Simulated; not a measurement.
# Cu6Sn2Sr2H2Br2, PBE: a self-consistent calculation at fixed positions

Program: an electronic-structure code (development build), plane waves with its own PAW datasets. The cell is a stack of two films. It was generated, and needn't be a real material.

## Input

Lengths are in Å, energies in eV and positions fractional. Keys for the starting density, mixing and convergence are left out.

```yaml
crystal:
  lattice:
    - [7.464342, 0.000288, -0.081174]
    - [-0.000166, -4.379239, 0.005027]
    - [-0.089705, -0.009648, 8.40434]
  atoms:
    - { symbol: Cu, position: [0.955495, 0.326497, 0.071391] }
    - { symbol: Cu, position: [0.422033, 0.09318, 0.056153] }
    - { symbol: Sn, position: [0.091233, 0.041613, 0.233814] }
    - { symbol: Sn, position: [0.620853, 0.356739, 0.259088] }
    - { symbol: Cu, position: [0.283317, 0.523461, 0.155435] }
    - { symbol: Cu, position: [0.975111, 0.543203, 0.369246] }
    - { symbol: Cu, position: [0.793485, 0.827638, 0.163921] }
    - { symbol: Cu, position: [0.481758, 0.859561, 0.341083] }
    - { symbol: Sr, position: [0.871463, 0.837444, 0.785004] }
    - { symbol: Sr, position: [0.56055, 0.295715, 0.597639] }
    - { symbol: H, position: [0.710721, 0.270805, 0.833426] }
    - { symbol: H, position: [0.677684, 0.713461, 0.590683] }
    - { symbol: Br, position: [0.405867, 0.786092, 0.791706] }
    - { symbol: Br, position: [0.023602, 0.248048, 0.565888] }
kpoints:
  mp_grid: { grid: [3, 4, 2], shift: [0.5, 0.5, 0.5] }
magnetization:
  spin_polarized: false
scf:
  occupations: { method: fermi_dirac }
  lower_state_search: "off"
hamiltonian:
  pseudopotentials: { kind: paw }
  xc: pbe
basis:
  ecutwfc: 420
```

## Result

- Free energy: -64485.0211 eV per cell, -4606.0729 eV per atom (its zero depends on the PAW datasets)
- Energy extrapolated to zero smearing: -64484.9573 eV per cell
- Valence electrons: 178
- k-points at the start of the run: 12
- Spin: not polarised

Electrons near each atom are the smooth valence density's integral over a sphere (radii in Å: Cu 1.40, Sn 1.40, Sr 1.40, H 0.66, Br 1.40). The spheres may overlap, only waves up to 11 Å⁻¹ are summed, and the values aren't ionic charges.

| Atom | Electrons |
|---|---|
| Cu 1 | 18.84 |
| Cu 2 | 18.46 |
| Sn 3 | 12.70 |
| Sn 4 | 12.52 |
| Cu 5 | 18.51 |
| Cu 6 | 18.84 |
| Cu 7 | 18.65 |
| Cu 8 | 18.53 |
| Sr 9 | 8.08 |
| Sr 10 | 8.23 |
| H 11 | 0.64 |
| H 12 | 0.69 |
| Br 13 | 6.13 |
| Br 14 | 6.36 |

Long-wave Fourier components of the smooth valence density, as its integral over the cell times exp(-iG·r), in electrons:

| h k l | d, Å | Re | Im |
|---|---|---|---|
| 0 0 1 | 8.403 | 21.8 | -75.9 |
| 1 0 0 | 7.463 | 2.01 | 5.73 |
| 1 0 -1 | 5.641 | 4.80 | -3.67 |
| 1 0 1 | 5.521 | -2.14 | -11.5 |
| 0 1 0 | 4.379 | -2.00 | -1.35 |
| 0 0 2 | 4.201 | -24.1 | -27.2 |
| 0 1 1 | 3.887 | 14.1 | -5.16 |
| 0 1 -1 | 3.880 | 4.92 | -20.1 |
| 1 -1 0 | 3.777 | -16.6 | 8.15 |
| 1 1 0 | 3.777 | -30.0 | -3.45 |
| 2 0 0 | 3.732 | 37.0 | 29.4 |
| 1 0 -2 | 3.695 | 6.55 | -4.41 |
| 1 0 2 | 3.628 | -1.51 | -9.08 |
| 1 -1 -1 | 3.462 | -1.03 | 0.21 |

This state isn't known to be the ground state.
